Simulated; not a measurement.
# KCl, PBE: a self-consistent calculation at fixed positions

Program: an electronic-structure code (development build), plane waves with its own PAW datasets. The cell is strained, with displaced atoms. It was generated, and needn't be a real material.

## Input

Lengths are in Å, energies in eV and positions fractional. Keys for the starting density, mixing and convergence are left out.

```yaml
crystal:
  lattice:
    - [0.044515, 3.065645, 3.122408]
    - [3.110719, 0.048141, 3.118782]
    - [3.191514, 3.142814, -0.032653]
  atoms:
    - { symbol: K, position: [0.029899, 0.977651, 0.992068] }
    - { symbol: Cl, position: [0.539049, 0.515842, 0.478811] }
kpoints:
  mp_grid: { grid: [5, 5, 5], shift: [0.5, 0.0, 0.5] }
magnetization:
  spin_polarized: false
scf:
  occupations: { method: fermi_dirac, width: 0.0379 }
  lower_state_search: "off"
hamiltonian:
  pseudopotentials: { kind: paw }
  xc: pbe
basis:
  ecutwfc: 420
```

## Result

- Free energy: -2621.1845 eV per cell, -1310.5923 eV per atom (its zero depends on the PAW datasets)
- Energy extrapolated to zero smearing: -2621.1845 eV per cell
- Valence electrons: 16
- k-points at the start of the run: 63
- Spin: not polarised

Electrons near each atom are the smooth valence density's integral over a sphere (radii in Å: K 1.40, Cl 1.28). The spheres may overlap, only waves up to 11 Å⁻¹ are summed, and the values aren't ionic charges.

| Atom | Electrons |
|---|---|
| K 1 | 7.84 |
| Cl 2 | 6.24 |

Long-wave Fourier components of the smooth valence density, as its integral over the cell times exp(-iG·r), in electrons:

| h k l | d, Å | Re | Im |
|---|---|---|---|
| 0 0 1 | 3.670 | 1.39 | -0.31 |
| 1 1 1 | 3.620 | 1.47 | 0.96 |
| 1 0 0 | 3.550 | 1.42 | -0.01 |
| 0 1 0 | 3.545 | 1.36 | 1.25 |
| 1 1 0 | 3.137 | 8.84 | -1.55 |
| 0 1 1 | 3.127 | 8.95 | 1.12 |
| 1 0 1 | 3.078 | 8.82 | -1.13 |
| 1 1 2 | 2.239 | 5.51 | 0.03 |
| 1 0 -1 | 2.227 | 5.23 | -1.55 |
| 0 1 -1 | 2.207 | 5.30 | -0.12 |
| 1 2 1 | 2.202 | 5.22 | -0.08 |
| 2 1 1 | 2.187 | 5.02 | -1.44 |
| 1 -1 0 | 2.151 | 4.89 | -1.33 |
| 0 1 2 | 1.912 | 1.51 | 0.45 |

This state isn't known to be the ground state.
